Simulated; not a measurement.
# Si2Sr2Ga2B, r2SCAN0: a self-consistent calculation at fixed positions

Program: an electronic-structure code (development build), plane waves with its own PAW datasets. The cell is a crystal's, with a point defect. It was generated, and needn't be a real material.

## Input

Lengths are in Å, energies in eV and positions fractional. Keys for the starting density, mixing and convergence are left out.

```yaml
crystal:
  lattice:
    - [-3.4344, 6.858422, 3.350839]
    - [3.326478, -0.09698, 3.436876]
    - [3.249514, 3.346776, -0.020016]
  atoms:
    - { symbol: Si, position: [0.258429, 0.736224, 0.475511] }
    - { symbol: Si, position: [0.740904, 0.232749, 0.487859] }
    - { symbol: Sr, position: [0.016877, 0.002759, 0.995216] }
    - { symbol: Sr, position: [0.506029, 0.509656, 0.989831] }
    - { symbol: Ga, position: [0.105149, 0.388651, 0.239482] }
    - { symbol: Ga, position: [0.605166, 0.849875, 0.279248] }
    - { symbol: B, position: [0.390512, 0.128639, 0.677528] }
kpoints:
  mp_grid: { grid: [1, 3, 3], shift: [0, 0, 0] }
magnetization:
  spin_polarized: false
scf:
  occupations: { method: gaussian, width: 0.0398 }
hamiltonian:
  pseudopotentials: { kind: paw }
  xc: r2scan0
basis:
  ecutwfc: 500
```

## Result

The hybrid ran on the mesh above. Its free energy and density were then corrected to a 3×4×5 mesh, by adding the change that an r2SCAN run showed between the two meshes.

- Free energy: -16118.7280 eV per cell, -2302.6754 eV per atom (its zero depends on the PAW datasets)
- Valence electrons: 57
- k-points at the start of the run: 5
- Spin: not polarised

Electrons near each atom are the smooth valence density's integral over a sphere (radii in Å: Si 1.40, Sr 1.40, Ga 1.40, B 1.15). The spheres may overlap, only waves up to 11 Å⁻¹ are summed, and the values aren't ionic charges.

| Atom | Electrons |
|---|---|
| Si 1 | 2.94 |
| Si 2 | 2.95 |
| Sr 3 | 8.12 |
| Sr 4 | 8.19 |
| Ga 5 | 12.00 |
| Ga 6 | 11.99 |
| B 7 | 2.19 |

Long-wave Fourier components of the smooth valence density, as its integral over the cell times exp(-iG·r), in electrons:

| h k l | d, Å | Re | Im |
|---|---|---|---|
| 1 0 0 | 7.849 | -2.49 | -2.29 |
| 0 1 0 | 4.159 | -0.47 | 0.55 |
| 1 0 1 | 4.077 | 3.75 | -3.19 |
| 1 -1 0 | 3.990 | 6.39 | 18.6 |
| 0 1 1 | 3.977 | 0.70 | 1.85 |
| 2 0 0 | 3.924 | 13.5 | -19.9 |
| 0 0 1 | 3.869 | 6.24 | -18.5 |
| 1 1 1 | 3.840 | 6.69 | 17.0 |
| 1 1 0 | 3.425 | -7.19 | -3.83 |
| 2 0 1 | 3.410 | -7.08 | -4.73 |
| 1 -1 -1 | 3.313 | -7.42 | -3.39 |
| 2 -1 0 | 3.158 | -2.67 | 1.43 |
| 2 1 1 | 3.088 | -1.15 | 0.16 |
| 1 0 -1 | 3.073 | 1.75 | -0.20 |

This state isn't known to be the ground state.
